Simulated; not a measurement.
# Sn4Sr, PBE: a self-consistent calculation at fixed positions

Program: an electronic-structure code (development build), plane waves with its own PAW datasets. The cell is a known structure type with other elements put in, then strained and with its atoms displaced. It was generated, and needn't be a real material.

## Input

Lengths are in Å, energies in eV and positions fractional. Keys for the starting density, mixing and convergence are left out.

```yaml
crystal:
  lattice:
    - [2.097485, 3.7261, 0.045766]
    - [-2.141721, 3.75164, 0.010559]
    - [0.089359, -2.423663, 9.050738]
  atoms:
    - { symbol: Sn, position: [0.994119, 0.978397, 0.997016] }
    - { symbol: Sn, position: [0.618936, 0.569216, 0.743927] }
    - { symbol: Sn, position: [0.362721, 0.376281, 0.145027] }
    - { symbol: Sn, position: [0.242658, 0.231128, 0.621645] }
    - { symbol: Sr, position: [0.809818, 0.757342, 0.350641] }
kpoints:
  mp_grid: { grid: [5, 5, 2], shift: [0.5, 0.5, 0.5] }
magnetization:
  spin_polarized: false
scf:
  occupations: { method: fermi_dirac }
  lower_state_search: "off"
hamiltonian:
  pseudopotentials: { kind: paw }
  xc: pbe
basis:
  ecutwfc: 420
```

## Result

- Free energy: -27641.0828 eV per cell, -5528.2166 eV per atom (its zero depends on the PAW datasets)
- Energy extrapolated to zero smearing: -27641.0410 eV per cell
- Valence electrons: 66
- k-points at the start of the run: 25
- Spin: not polarised

Electrons near each atom are the smooth valence density's integral over a sphere (radii in Å: Sn 1.40, Sr 1.40). The spheres may overlap, only waves up to 11 Å⁻¹ are summed, and the values aren't ionic charges.

| Atom | Electrons |
|---|---|
| Sn 1 | 12.27 |
| Sn 2 | 12.36 |
| Sn 3 | 12.48 |
| Sn 4 | 12.45 |
| Sr 5 | 8.11 |

Long-wave Fourier components of the smooth valence density, as the integral over the cell of the density times exp(-iG·r), in electrons:

| h k l | d, Å | Re | Im |
|---|---|---|---|
| 0 0 1 | 9.068 | 5.84 | 4.75 |
| 0 0 2 | 4.534 | -4.25 | -15.2 |
| 1 1 -1 | 3.696 | -0.59 | 5.62 |
| 0 1 0 | 3.669 | -4.64 | -5.25 |
| 1 0 0 | 3.646 | -1.20 | -4.73 |
| 1 1 0 | 3.619 | -2.25 | 3.09 |
| 0 1 -1 | 3.583 | 2.82 | 2.97 |
| 1 0 -1 | 3.522 | 5.71 | 2.63 |
| 1 0 1 | 3.259 | 2.73 | -3.34 |
| 1 1 -2 | 3.255 | 2.08 | 1.75 |
| 0 1 1 | 3.245 | 5.74 | -1.64 |
| 1 1 1 | 3.103 | 33.3 | 8.30 |
| 0 1 -2 | 3.073 | 35.4 | -8.56 |
| 0 0 3 | 3.023 | 11.4 | -6.20 |

This state isn't known to be the ground state.
